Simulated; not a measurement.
# Mo2Mn2O8, r2SCAN +U: a self-consistent calculation at fixed positions

Program: an electronic-structure code (development build), plane waves with its own PAW datasets. The cell is a known structure type with other elements put in, at an estimated volume. It was generated, and needn't be a real material.

## Input

Lengths are in Å, energies in eV and positions fractional. Keys for the starting density, mixing and convergence are left out.

```yaml
crystal:
  lattice:
    - [4.68672805, 0.0, 0.0]
    - [0.0, 5.72423274, 0.0]
    - [-0.0265158, 0.0, 4.88418361]
  atoms:
    - { symbol: Mo, position: [0.0, 0.8119, 0.25] }
    - { symbol: Mo, position: [0.0, 0.1881, 0.75] }
    - { symbol: Mn, position: [0.5, 0.69182, 0.75] }
    - { symbol: Mn, position: [0.5, 0.30818, 0.25] }
    - { symbol: O, position: [0.2538, 0.6236, 0.4014] }
    - { symbol: O, position: [0.7462, 0.6236, 0.0986] }
    - { symbol: O, position: [0.7462, 0.3764, 0.5986] }
    - { symbol: O, position: [0.2538, 0.3764, 0.9014] }
    - { symbol: O, position: [0.7835, 0.895, 0.5603] }
    - { symbol: O, position: [0.2165, 0.895, 0.9397] }
    - { symbol: O, position: [0.2165, 0.105, 0.4397] }
    - { symbol: O, position: [0.7835, 0.105, 0.0603] }
kpoints:
  mp_grid: { grid: [4, 3, 4], shift: [0.0, 0.0, 0.0] }
magnetization:
  spin_polarized: false
scf:
  occupations: { method: fermi_dirac, width: 0.0473 }
  lower_state_search: "off"
hamiltonian:
  pseudopotentials: { kind: paw }
  xc: r2scan
  hubbard:
    projectors: all-electron-ortho-atomic
    sites:
      - { species: Mn, l: d, u_eff: 1.02 }
      - { species: Mo, l: d, u_eff: 3.91 }
basis:
  ecutwfc: 500
```

## Result

- Free energy: -22279.4782 eV per cell, -1856.6232 eV per atom (its zero depends on the PAW datasets)
- Energy extrapolated to zero smearing: -22279.4349 eV per cell
- Valence electrons: 106
- k-points at the start of the run: 20
- Spin: not polarised

Electrons near each atom are the smooth valence density's integral over a sphere (radii in Å: Mo 1.40, Mn 1.40, O 0.95). The spheres may overlap, only waves up to 11 Å⁻¹ are summed, and the values aren't ionic charges.

| Atom | Electrons |
|---|---|
| Mo 1 | 13.98 |
| Mo 2 | 13.98 |
| Mn 3 | 14.48 |
| Mn 4 | 14.48 |
| O 5 | 5.80 |
| O 6 | 5.80 |
| O 7 | 5.80 |
| O 8 | 5.80 |
| O 9 | 5.80 |
| O 10 | 5.80 |
| O 11 | 5.80 |
| O 12 | 5.80 |

Eigenvalues of the Hubbard occupation matrices (for one spin):

- Mo 1 4d: 0.36 0.36 0.39 0.40 0.42
- Mo 2 4d: 0.36 0.36 0.39 0.40 0.42
- Mn 3 3d: 0.15 0.16 0.54 0.92 0.95
- Mn 4 3d: 0.15 0.16 0.54 0.92 0.95

Long-wave Fourier components of the smooth valence density, as its integral over the cell times exp(-iG·r), in electrons:

| h k l | d, Å | Re | Im |
|---|---|---|---|
| 0 1 0 | 5.724 | 0.94 | 0.00 |
| 1 0 0 | 4.687 | -0.42 | 0.00 |
| 0 1 1 | 3.716 | -1.33 | 0.00 |
| 0 1 -1 | 3.716 | 1.33 | 0.00 |
| 1 1 0 | 3.626 | 18.3 | 0.00 |
| 1 -1 0 | 3.626 | 18.3 | 0.00 |
| 1 1 -1 | 2.917 | -31.5 | 0.00 |
| 1 -1 -1 | 2.917 | 31.5 | 0.00 |
| 1 1 1 | 2.906 | 31.0 | 0.00 |
| 1 -1 1 | 2.906 | -31.0 | 0.00 |
| 0 2 0 | 2.862 | -20.6 | 0.00 |
| 0 2 1 | 2.469 | 5.98 | 0.00 |
| 0 2 -1 | 2.469 | -5.98 | 0.00 |
| 1 2 0 | 2.443 | 5.77 | 0.00 |

This state isn't known to be the ground state.
